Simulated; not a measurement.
# AgO2Fe, a composed functional: a self-consistent calculation at fixed positions

Program: an electronic-structure code (development build), plane waves with its own PAW datasets. The cell is strained, with displaced atoms. It was generated, and needn't be a real material.

## Input

Lengths are in Å, energies in eV and positions fractional. Keys for the starting density, mixing and convergence are left out.

```yaml
crystal:
  lattice:
    - [2.983622, 0.053502, -0.015797]
    - [-1.445477, 2.555323, -0.014416]
    - [-1.508575, 0.7814, 6.297996]
  atoms:
    - { symbol: Ag, position: [0.995761, 0.995518, 0.005391] }
    - { symbol: O, position: [0.11728, 0.87435, 0.31472] }
    - { symbol: O, position: [0.9069, 0.077271, 0.683844] }
    - { symbol: Fe, position: [0.490458, 0.468414, 0.499522], spin: 4.0 }
kpoints:
  mp_grid: { grid: [4, 4, 2], shift: [0, 0, 0] }
magnetization:
  spin_polarized: true
scf:
  occupations: { method: gaussian, width: 0.0101 }
hamiltonian:
  pseudopotentials: { kind: paw }
  xc:
    exchange: pbe
    correlation: pbe
    exx: { coeff: 0.309, omega: 0.119 }
basis:
  ecutwfc: 420
```

## Result

The hybrid ran on the mesh above. Its free energy and density were then corrected to a 7×7×3 mesh, by adding the change that a PBE run showed between the two meshes.

- Free energy: -13207.1044 eV per cell, -3301.7761 eV per atom (its zero depends on the PAW datasets)
- Valence electrons: 47
- k-points at the start of the run: 20
- Spin: collinear
- Total spin moment of the cell: about 5.4 μB

Electrons near each atom are the smooth valence density's integral over a sphere (radii in Å: Ag 1.40, O 0.95, Fe 1.40). The spheres may overlap, only waves up to 11 Å⁻¹ are summed, and the values aren't ionic charges. The spin moments are the program's own, from other spheres that don't overlap.

| Atom | Electrons | Spin moment, μB |
|---|---|---|
| Ag 1 | 18.35 | 0.03 |
| O 2 | 5.79 | 0.29 |
| O 3 | 5.76 | 0.30 |
| Fe 4 | 15.45 | 4.08 |

Long-wave Fourier components of the smooth valence density, as its integral over the cell times exp(-iG·r), in electrons:

| h k l | d, Å | Re | Im |
|---|---|---|---|
| 0 0 1 | 6.297 | -1.82 | -0.64 |
| 0 0 2 | 3.148 | 18.1 | -0.88 |
| 1 0 0 | 2.592 | 7.43 | -0.80 |
| 0 1 0 | 2.563 | 7.57 | -0.70 |
| 1 0 -1 | 2.539 | 22.9 | 1.08 |
| 1 -1 -1 | 2.520 | 6.99 | 0.34 |
| 0 1 1 | 2.479 | 22.1 | 2.18 |
| 1 -1 0 | 2.455 | 22.4 | -1.84 |
| 0 1 -1 | 2.281 | 12.9 | 1.51 |
| 1 0 1 | 2.276 | 12.9 | 0.97 |
| 1 -1 -2 | 2.239 | 12.7 | 0.79 |
| 1 0 -2 | 2.172 | -6.25 | 0.97 |
| 0 1 2 | 2.115 | -5.83 | -3.17 |
| 1 -1 1 | 2.109 | -5.93 | 2.30 |

This state isn't known to be the ground state.
